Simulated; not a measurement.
# O, PBE: a self-consistent calculation at fixed positions

Program: an electronic-structure code (development build), plane waves with its own PAW datasets. The system is an isolated atom, molecule or cluster in a periodic box.

## Input

Lengths are in Å, energies in eV and positions fractional. Keys for the starting density, mixing and convergence are left out.

```yaml
crystal:
  lattice:
    - [5.837928, 0.0, 0.0]
    - [0.0, 6.898236, 0.0]
    - [0.0, 0.0, 8.674404]
  atoms:
    - { symbol: O, position: [0.910477, 0.102051, 0.299643] }
kpoints:
  mp_grid: { grid: [1, 1, 1], shift: [0.0, 0.0, 0.0] }
magnetization:
  spin_polarized: false
scf:
  occupations: { method: fermi_dirac }
  lower_state_search: "off"
hamiltonian:
  pseudopotentials: { kind: paw }
  xc: pbe
basis:
  ecutwfc: 420
```

## Result

- Free energy: -560.3329 eV per cell, -560.3329 eV per atom (its zero depends on the PAW datasets)
- Energy extrapolated to zero smearing: -560.1419 eV per cell
- Valence electrons: 6
- k-points at the start of the run: 1
- Spin: not polarised

Electrons near each atom are the smooth valence density's integral over a sphere (radii in Å: O 0.95). The spheres may overlap, only waves up to 11 Å⁻¹ are summed, and the values aren't ionic charges.

| Atom | Electrons |
|---|---|
| O 1 | 5.00 |

Long-wave Fourier components of the smooth valence density, as its integral over the cell times exp(-iG·r), in electrons:

| h k l | d, Å | Re | Im |
|---|---|---|---|
| 0 0 1 | 8.674 | -1.76 | -5.45 |
| 0 1 0 | 6.898 | 4.47 | -3.33 |
| 1 0 0 | 5.838 | 4.58 | 2.89 |
| 0 1 1 | 5.399 | -4.34 | -3.08 |
| 0 1 -1 | 5.399 | 1.72 | 5.04 |
| 1 0 1 | 4.843 | 1.28 | -5.02 |
| 1 0 -1 | 4.843 | -3.97 | 3.32 |
| 1 1 0 | 4.456 | 5.03 | -0.40 |
| 1 -1 0 | 4.456 | 1.81 | 4.71 |
| 0 0 2 | 4.337 | -4.06 | 2.92 |
| 1 1 1 | 3.964 | -1.84 | -4.47 |
| 1 1 -1 | 3.964 | -1.12 | 4.70 |
| 1 -1 1 | 3.964 | 3.76 | -3.04 |
| 1 -1 -1 | 3.964 | -4.83 | 0.27 |

This state isn't known to be the ground state.
